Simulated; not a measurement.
# K2Er2Te4, PBE: a self-consistent calculation at fixed positions

Program: an electronic-structure code (development build), plane waves with its own PAW datasets. The cell is disordered. It was generated, and needn't be a real material.

## Input

Lengths are in Å, energies in eV and positions fractional. Keys for the starting density, mixing and convergence are left out.

```yaml
crystal:
  lattice:
    - [6.024004, 1.656528, -0.948408]
    - [-0.113354, 6.647762, -0.233973]
    - [1.01425, -1.015442, 6.837711]
  atoms:
    - { symbol: K, position: [0.227329, 0.467368, 0.866919] }
    - { symbol: K, position: [0.10723, 0.954225, 0.644205] }
    - { symbol: Er, position: [0.718125, 0.553143, 0.125513] }
    - { symbol: Er, position: [0.715282, 0.462319, 0.609018] }
    - { symbol: Te, position: [0.215359, 0.32133, 0.386068] }
    - { symbol: Te, position: [0.630877, 0.950601, 0.837495] }
    - { symbol: Te, position: [0.635038, 0.010808, 0.403659] }
    - { symbol: Te, position: [0.288695, 0.933333, 0.097275] }
kpoints:
  mp_grid: { grid: [3, 3, 3], shift: [0.0, 0.5, 0.5] }
magnetization:
  spin_polarized: false
scf:
  occupations: { method: fermi_dirac }
  lower_state_search: "off"
hamiltonian:
  pseudopotentials: { kind: paw }
  xc: pbe
basis:
  ecutwfc: 420
```

## Result

- Free energy: -55169.9609 eV per cell, -6896.2451 eV per atom (its zero depends on the PAW datasets)
- Energy extrapolated to zero smearing: -55169.3489 eV per cell
- Valence electrons: 126
- k-points at the start of the run: 14
- Spin: not polarised

Electrons near each atom are the smooth valence density's integral over a sphere (radii in Å: K 1.40, Er 1.40, Te 1.40). The spheres may overlap, only waves up to 11 Å⁻¹ are summed, and the values aren't ionic charges.

| Atom | Electrons |
|---|---|
| K 1 | 7.89 |
| K 2 | 7.88 |
| Er 3 | 19.94 |
| Er 4 | 19.95 |
| Te 5 | 14.12 |
| Te 6 | 14.07 |
| Te 7 | 14.13 |
| Te 8 | 14.15 |

Long-wave Fourier components of the smooth valence density, as its integral over the cell times exp(-iG·r), in electrons:

| h k l | d, Å | Re | Im |
|---|---|---|---|
| 0 0 1 | 6.870 | -4.38 | -3.16 |
| 0 1 0 | 6.339 | -3.57 | -1.08 |
| 1 0 0 | 6.117 | -20.0 | 19.4 |
| 0 1 -1 | 5.131 | 4.72 | 20.2 |
| 1 1 0 | 5.072 | -19.8 | -24.1 |
| 1 0 -1 | 4.571 | 3.53 | -8.87 |
| 1 0 1 | 4.566 | -12.1 | -4.47 |
| 1 1 -1 | 4.388 | 8.06 | -22.6 |
| 0 1 1 | 4.297 | 0.90 | 21.3 |
| 1 -1 0 | 3.942 | 1.13 | -13.6 |
| 1 1 1 | 3.829 | -10.4 | 0.20 |
| 1 -1 1 | 3.592 | -8.18 | -8.14 |
| 0 0 2 | 3.435 | 5.17 | -11.2 |
| 0 1 -2 | 3.271 | -16.6 | -26.3 |

This state isn't known to be the ground state.
